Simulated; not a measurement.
# Ca10Ni6, r2SCAN: a self-consistent calculation at fixed positions

Program: an electronic-structure code (development build), plane waves with its own PAW datasets. The cell is a known structure type with other elements put in, at an estimated volume. It was generated, and needn't be a real material.

## Input

Lengths are in Å, energies in eV and positions fractional. Keys for the starting density, mixing and convergence are left out.

```yaml
crystal:
  lattice:
    - [0.0, 7.636812, 0.0]
    - [7.636812, 0.0, 0.0]
    - [3.818406, 3.818406, -6.984475]
  atoms:
    - { symbol: Ca, position: [0.0, 0.0, 0.0] }
    - { symbol: Ca, position: [0.5, 0.5, 0.0] }
    - { symbol: Ni, position: [0.25, 0.25, 0.5] }
    - { symbol: Ni, position: [0.75, 0.75, 0.5] }
    - { symbol: Ca, position: [0.8102, 0.3102, 0.7096] }
    - { symbol: Ca, position: [0.3102, 0.4802, 0.7096] }
    - { symbol: Ca, position: [0.4802, 0.9802, 0.7096] }
    - { symbol: Ca, position: [0.9802, 0.8102, 0.7096] }
    - { symbol: Ca, position: [0.6898, 0.5198, 0.2904] }
    - { symbol: Ca, position: [0.1898, 0.6898, 0.2904] }
    - { symbol: Ca, position: [0.0198, 0.1898, 0.2904] }
    - { symbol: Ca, position: [0.5198, 0.0198, 0.2904] }
    - { symbol: Ni, position: [0.8694, 0.3694, 0.0] }
    - { symbol: Ni, position: [0.3694, 0.1306, 0.0] }
    - { symbol: Ni, position: [0.1306, 0.6306, 0.0] }
    - { symbol: Ni, position: [0.6306, 0.8694, 0.0] }
kpoints:
  mp_grid: { grid: [3, 3, 3], shift: [0.0, 0.0, 0.5] }
magnetization:
  spin_polarized: false
scf:
  occupations: { method: fermi_dirac }
  lower_state_search: "off"
hamiltonian:
  pseudopotentials: { kind: paw }
  xc: r2scan
basis:
  ecutwfc: 500
```

## Result

- Free energy: -53287.8327 eV per cell, -3330.4895 eV per atom (its zero depends on the PAW datasets)
- Energy extrapolated to zero smearing: -53287.6701 eV per cell
- Valence electrons: 208
- k-points at the start of the run: 6
- Spin: not polarised

Electrons near each atom are the smooth valence density's integral over a sphere (radii in Å: Ca 1.40, Ni 1.38). The spheres may overlap, only waves up to 11 Å⁻¹ are summed, and the values aren't ionic charges.

| Atom | Electrons |
|---|---|
| Ca 1 | 8.46 |
| Ca 2 | 8.46 |
| Ni 3 | 17.27 |
| Ni 4 | 17.27 |
| Ca 5 | 8.44 |
| Ca 6 | 8.44 |
| Ca 7 | 8.44 |
| Ca 8 | 8.44 |
| Ca 9 | 8.44 |
| Ca 10 | 8.44 |
| Ca 11 | 8.44 |
| Ca 12 | 8.44 |
| Ni 13 | 17.41 |
| Ni 14 | 17.41 |
| Ni 15 | 17.41 |
| Ni 16 | 17.41 |

Long-wave Fourier components of the smooth valence density, as its integral over the cell times exp(-iG·r), in electrons:

| h k l | d, Å | Re | Im |
|---|---|---|---|
| 0 0 1 | 6.984 | 34.2 | 0.00 |
| 1 1 1 | 5.400 | 1.83 | 0.00 |
| 1 -1 0 | 5.400 | 1.83 | 0.00 |
| 1 1 0 | 4.272 | -42.4 | 0.00 |
| 1 1 2 | 4.272 | -42.4 | 0.00 |
| 1 -1 1 | 4.272 | -42.4 | 0.00 |
| 1 -1 -1 | 4.272 | -42.4 | 0.00 |
| 0 2 1 | 3.818 | 13.5 | 0.00 |
| 2 0 1 | 3.818 | 13.5 | 0.00 |
| 0 0 2 | 3.492 | 56.4 | 0.00 |
| 0 2 0 | 3.350 | -14.9 | 0.00 |
| 0 2 2 | 3.350 | -14.9 | 0.00 |
| 2 0 0 | 3.350 | -14.9 | 0.00 |
| 2 0 2 | 3.350 | -14.9 | 0.00 |

This state isn't known to be the ground state.
